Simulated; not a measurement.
# Cr4Si2O8, LDA +U: a self-consistent calculation at fixed positions

Program: an electronic-structure code (development build), plane waves with its own PAW datasets. The cell matches entry 9006276 of the Crystallography Open Database, at 1.037 times its volume per atom.

## Input

Lengths are in Å, energies in eV and positions fractional. Keys for the starting density, mixing and convergence are left out.

```yaml
crystal:
  lattice:
    - [0.0, 5.65288172, 4.85523273]
    - [2.88591025, 0.0, 4.85523273]
    - [2.88591025, 5.65288172, 0.0]
  symmetry: { detect: false, time_reversal: true }
  atoms:
    - { symbol: Cr, position: [0.4816, 0.4816, 0.7684], spin: 3.0 }
    - { symbol: Cr, position: [0.7684, 0.7684, 0.4816], spin: 3.0 }
    - { symbol: Cr, position: [0.5184, 0.5184, 0.2316], spin: 3.0 }
    - { symbol: Cr, position: [0.2316, 0.2316, 0.5184], spin: 3.0 }
    - { symbol: Si, position: [0.125, 0.125, 0.125] }
    - { symbol: Si, position: [0.875, 0.875, 0.875] }
    - { symbol: O, position: [0.3229, 0.1401, 0.7747] }
    - { symbol: O, position: [0.1401, 0.3229, 0.2623] }
    - { symbol: O, position: [0.2623, 0.7747, 0.1401] }
    - { symbol: O, position: [0.7747, 0.2623, 0.3229] }
    - { symbol: O, position: [0.6771, 0.8599, 0.2253] }
    - { symbol: O, position: [0.8599, 0.6771, 0.7377] }
    - { symbol: O, position: [0.7377, 0.2253, 0.8599] }
    - { symbol: O, position: [0.2253, 0.7377, 0.6771] }
kpoints:
  mp_grid: { grid: [4, 4, 4], shift: [0.0, 0.5, 0.5] }
magnetization:
  spin_polarized: true
scf:
  occupations: { method: cold, width: 0.1051 }
  lower_state_search: standard
hamiltonian:
  pseudopotentials: { kind: paw }
  xc: lda
  hubbard:
    projectors: all-electron-ortho-atomic
    sites: [{ species: Cr, l: d, u_eff: 4.61 }]
basis:
  ecutwfc: 420
```

## Result

- Free energy: -18950.5872 eV per cell, -1353.6134 eV per atom (its zero depends on the PAW datasets)
- Energy extrapolated to zero smearing: -18950.5872 eV per cell
- Valence electrons: 112
- k-points at the start of the run: 32
- Spin: collinear
- Total spin moment of the cell: about 0.0 μB

Electrons near each atom are the smooth valence density's integral over a sphere (radii in Å: Cr 1.40, Si 1.40, O 0.95). The spheres may overlap, only waves up to 11 Å⁻¹ are summed, and the values aren't ionic charges. The spin moments are the program's own, from other spheres that don't overlap.

| Atom | Electrons | Spin moment, μB |
|---|---|---|
| Cr 1 | 13.28 | -3.05 |
| Cr 2 | 13.28 | 3.05 |
| Cr 3 | 13.28 | -3.05 |
| Cr 4 | 13.28 | 3.05 |
| Si 5 | 6.79 | 0.00 |
| Si 6 | 6.79 | 0.00 |
| O 7 | 5.81 | -0.03 |
| O 8 | 5.81 | -0.03 |
| O 9 | 5.81 | 0.03 |
| O 10 | 5.81 | 0.03 |
| O 11 | 5.81 | -0.03 |
| O 12 | 5.81 | -0.03 |
| O 13 | 5.81 | 0.03 |
| O 14 | 5.81 | 0.03 |

Long-wave Fourier components of the smooth valence density, as its integral over the cell times exp(-iG·r), in electrons:

| h k l | d, Å | Re | Im |
|---|---|---|---|
| 0 1 0 | 4.543 | -14.2 | 0.00 |
| 1 1 1 | 4.543 | 14.2 | 0.00 |
| 0 0 1 | 4.543 | -14.2 | 0.00 |
| 1 0 0 | 4.543 | -14.2 | 0.00 |
| 2 1 1 | 3.683 | 1.16 | 0.00 |
| 0 1 -1 | 3.683 | -1.16 | 0.00 |
| 1 0 2 | 3.001 | 0.12 | 0.00 |
| 1 -1 1 | 3.001 | -0.12 | 0.00 |
| 2 0 1 | 3.001 | 0.12 | 0.00 |
| 2 1 2 | 3.001 | 0.12 | 0.00 |
| 2 0 2 | 2.826 | -25.9 | 0.00 |
| 1 2 0 | 2.739 | -27.6 | 0.00 |
| 2 2 1 | 2.739 | -27.6 | 0.00 |
| 1 1 -1 | 2.739 | 27.6 | 0.00 |

This state isn't known to be the ground state.
